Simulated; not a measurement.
# B3Y, PBE: a self-consistent calculation at fixed positions

Program: an electronic-structure code (development build), plane waves with its own PAW datasets. The cell is a known structure type with other elements put in, then strained and with its atoms displaced. It was generated, and needn't be a real material.

## Input

Lengths are in Å, energies in eV and positions fractional. Keys for the starting density, mixing and convergence are left out.

```yaml
crystal:
  lattice:
    - [3.635866, -0.00743, -0.018717]
    - [-0.00743, 3.605047, 0.01137]
    - [-0.018717, 0.01137, 3.611034]
  atoms:
    - { symbol: B, position: [0.149391, 0.477224, 0.581011] }
    - { symbol: B, position: [0.527795, 0.939346, 0.477792] }
    - { symbol: B, position: [0.390742, 0.510268, 0.016132] }
    - { symbol: "Y", position: [0.035123, 0.044846, 0.011918] }
kpoints:
  mp_grid: { grid: [5, 5, 5], shift: [0.5, 0.5, 0.0] }
magnetization:
  spin_polarized: false
scf:
  occupations: { method: fermi_dirac }
  lower_state_search: "off"
hamiltonian:
  pseudopotentials: { kind: paw }
  xc: pbe
basis:
  ecutwfc: 420
```

## Result

- Free energy: -4312.1137 eV per cell, -1078.0284 eV per atom (its zero depends on the PAW datasets)
- Energy extrapolated to zero smearing: -4312.0876 eV per cell
- Valence electrons: 20
- k-points at the start of the run: 63
- Spin: not polarised

Electrons near each atom are the smooth valence density's integral over a sphere (radii in Å: B 1.15, Y 1.40). The spheres may overlap, only waves up to 11 Å⁻¹ are summed, and the values aren't ionic charges.

| Atom | Electrons |
|---|---|
| B 1 | 2.73 |
| B 2 | 2.44 |
| B 3 | 2.83 |
| Y 4 | 9.56 |

Long-wave Fourier components of the smooth valence density, as its integral over the cell times exp(-iG·r), in electrons:

| h k l | d, Å | Re | Im |
|---|---|---|---|
| 1 0 0 | 3.636 | 4.40 | -3.63 |
| 0 0 1 | 3.611 | 5.04 | -0.04 |
| 0 1 0 | 3.605 | 4.42 | -1.38 |
| 1 0 -1 | 2.575 | 3.54 | -1.38 |
| 1 -1 0 | 2.565 | 3.82 | 2.36 |
| 0 1 1 | 2.559 | 3.17 | -2.21 |
| 1 1 0 | 2.555 | 2.90 | -0.94 |
| 1 0 1 | 2.549 | 4.12 | -0.96 |
| 0 1 -1 | 2.543 | 3.02 | -0.49 |
| 1 -1 -1 | 2.103 | 4.33 | 0.23 |
| 1 1 -1 | 2.088 | 4.14 | -0.88 |
| 1 1 1 | 2.083 | 3.54 | -1.62 |
| 1 -1 1 | 2.080 | 3.83 | -0.39 |
| 2 0 0 | 1.818 | 2.09 | -1.07 |

This state isn't known to be the ground state.
